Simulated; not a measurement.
# La2Br4, PBE: a self-consistent calculation at fixed positions

Program: an electronic-structure code (development build), plane waves with its own PAW datasets. The cell is a known structure type with other elements put in, then strained and with its atoms displaced. It was generated, and needn't be a real material.

## Input

Lengths are in Å, energies in eV and positions fractional. Keys for the starting density, mixing and convergence are left out.

```yaml
crystal:
  lattice:
    - [-2.550551, 4.200315, 4.621306]
    - [5.17611, 0.021351, 0.023396]
    - [2.584571, 4.151573, -4.557555]
  atoms:
    - { symbol: La, position: [0.828784, 0.606874, 0.682391] }
    - { symbol: La, position: [0.174713, 0.537192, 0.291744] }
    - { symbol: Br, position: [0.244463, 0.180494, 0.941006] }
    - { symbol: Br, position: [0.611613, 0.174945, 0.287145] }
    - { symbol: Br, position: [0.740143, 0.81827, 0.046717] }
    - { symbol: Br, position: [0.413408, 0.896743, 0.726876] }
kpoints:
  mp_grid: { grid: [3, 4, 3], shift: [0.0, 0.5, 0.0] }
magnetization:
  spin_polarized: false
scf:
  occupations: { method: fermi_dirac }
  lower_state_search: "off"
hamiltonian:
  pseudopotentials: { kind: paw }
  xc: pbe
basis:
  ecutwfc: 420
```

## Result

- Free energy: -23637.5104 eV per cell, -3939.5851 eV per atom (its zero depends on the PAW datasets)
- Energy extrapolated to zero smearing: -23637.3751 eV per cell
- Valence electrons: 50
- k-points at the start of the run: 18
- Spin: not polarised

Electrons near each atom are the smooth valence density's integral over a sphere (radii in Å: La 1.40, Br 1.40). The spheres may overlap, only waves up to 11 Å⁻¹ are summed, and the values aren't ionic charges.

| Atom | Electrons |
|---|---|
| La 1 | 8.07 |
| La 2 | 8.07 |
| Br 3 | 6.06 |
| Br 4 | 6.05 |
| Br 5 | 6.08 |
| Br 6 | 6.07 |

Long-wave Fourier components of the smooth valence density, as its integral over the cell times exp(-iG·r), in electrons:

| h k l | d, Å | Re | Im |
|---|---|---|---|
| 1 0 0 | 6.231 | -1.78 | 0.64 |
| 0 0 1 | 6.138 | 3.24 | 0.05 |
| 1 0 -1 | 4.601 | 1.55 | -0.71 |
| 0 1 0 | 4.528 | -1.42 | 4.32 |
| 1 -1 -1 | 4.494 | 0.95 | -2.98 |
| 0 1 1 | 4.415 | 0.06 | 1.85 |
| 1 -1 0 | 4.383 | -3.64 | -2.44 |
| 1 0 1 | 4.176 | -2.58 | -1.44 |
| 1 1 0 | 3.211 | -11.5 | 2.45 |
| 2 -1 -1 | 3.174 | -10.5 | -2.74 |
| 0 1 -1 | 3.173 | 8.54 | -3.09 |
| 1 -1 -2 | 3.161 | 14.5 | 2.97 |
| 2 0 0 | 3.116 | -8.98 | -0.80 |
| 1 1 1 | 3.092 | 8.62 | -5.37 |

This state isn't known to be the ground state.
